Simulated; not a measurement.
# Au6Sn6K2, PBE: a self-consistent calculation at fixed positions

Program: an electronic-structure code (development build), plane waves with its own PAW datasets. The cell is strained, with displaced atoms. It was generated, and needn't be a real material.

## Input

Lengths are in Å, energies in eV and positions fractional. Keys for the starting density, mixing and convergence are left out.

```yaml
crystal:
  lattice:
    - [4.470575, -0.023642, 0.027211]
    - [-0.038843, 7.389877, 0.146914]
    - [0.054116, 0.177833, 9.253517]
  atoms:
    - { symbol: Au, position: [0.263603, 0.262954, 0.040152] }
    - { symbol: Au, position: [0.781088, 0.783978, 0.93109] }
    - { symbol: Au, position: [0.312008, 0.530853, 0.564535] }
    - { symbol: Au, position: [0.255152, 0.929229, 0.522444] }
    - { symbol: Au, position: [0.736089, 0.481349, 0.4149] }
    - { symbol: Au, position: [0.746748, 0.02443, 0.402988] }
    - { symbol: Sn, position: [0.196204, 0.240869, 0.406434] }
    - { symbol: Sn, position: [0.745934, 0.779795, 0.623426] }
    - { symbol: Sn, position: [0.205597, 0.576004, 0.851773] }
    - { symbol: Sn, position: [0.328013, 0.944747, 0.856008] }
    - { symbol: Sn, position: [0.740234, 0.462561, 0.128438] }
    - { symbol: Sn, position: [0.732416, 0.059016, 0.127792] }
    - { symbol: K, position: [0.221558, 0.771399, 0.256356] }
    - { symbol: K, position: [0.774391, 0.230755, 0.747955] }
kpoints:
  mp_grid: { grid: [4, 3, 2], shift: [0.0, 0.5, 0.0] }
magnetization:
  spin_polarized: false
scf:
  occupations: { method: methfessel_paxton, width: 0.1903 }
  lower_state_search: "off"
hamiltonian:
  pseudopotentials: { kind: paw }
  xc: pbe
basis:
  ecutwfc: 420
```

## Result

- Free energy: -118115.6173 eV per cell, -8436.8298 eV per atom (its zero depends on the PAW datasets)
- Energy extrapolated to zero smearing: -118115.6180 eV per cell
- Valence electrons: 216
- k-points at the start of the run: 14
- Spin: not polarised

Electrons near each atom are the smooth valence density's integral over a sphere (radii in Å: Au 1.40, Sn 1.40, K 1.40). The spheres may overlap, only waves up to 11 Å⁻¹ are summed, and the values aren't ionic charges.

| Atom | Electrons |
|---|---|
| Au 1 | 17.94 |
| Au 2 | 18.15 |
| Au 3 | 18.13 |
| Au 4 | 18.25 |
| Au 5 | 18.10 |
| Au 6 | 18.25 |
| Sn 7 | 12.45 |
| Sn 8 | 12.45 |
| Sn 9 | 12.39 |
| Sn 10 | 12.49 |
| Sn 11 | 12.29 |
| Sn 12 | 12.41 |
| K 13 | 7.98 |
| K 14 | 7.92 |

Long-wave Fourier components of the smooth valence density, as its integral over the cell times exp(-iG·r), in electrons:

| h k l | d, Å | Re | Im |
|---|---|---|---|
| 0 0 1 | 9.248 | -17.5 | -2.97 |
| 0 1 0 | 7.385 | 6.04 | 8.15 |
| 0 1 1 | 5.884 | -27.2 | -7.15 |
| 0 1 -1 | 5.664 | 28.7 | -3.64 |
| 0 0 2 | 4.624 | 45.6 | 15.5 |
| 1 0 0 | 4.470 | -4.68 | 3.05 |
| 1 0 1 | 4.044 | 21.0 | 2.35 |
| 1 0 -1 | 4.005 | -14.8 | 7.13 |
| 0 1 2 | 3.990 | -4.84 | 7.31 |
| 0 1 -2 | 3.852 | 6.27 | -12.5 |
| 1 -1 0 | 3.843 | 8.62 | 5.39 |
| 1 1 0 | 3.806 | -9.20 | 4.80 |
| 0 2 0 | 3.693 | 20.3 | 11.1 |
| 1 -1 -1 | 3.561 | 12.6 | -2.33 |

This state isn't known to be the ground state.
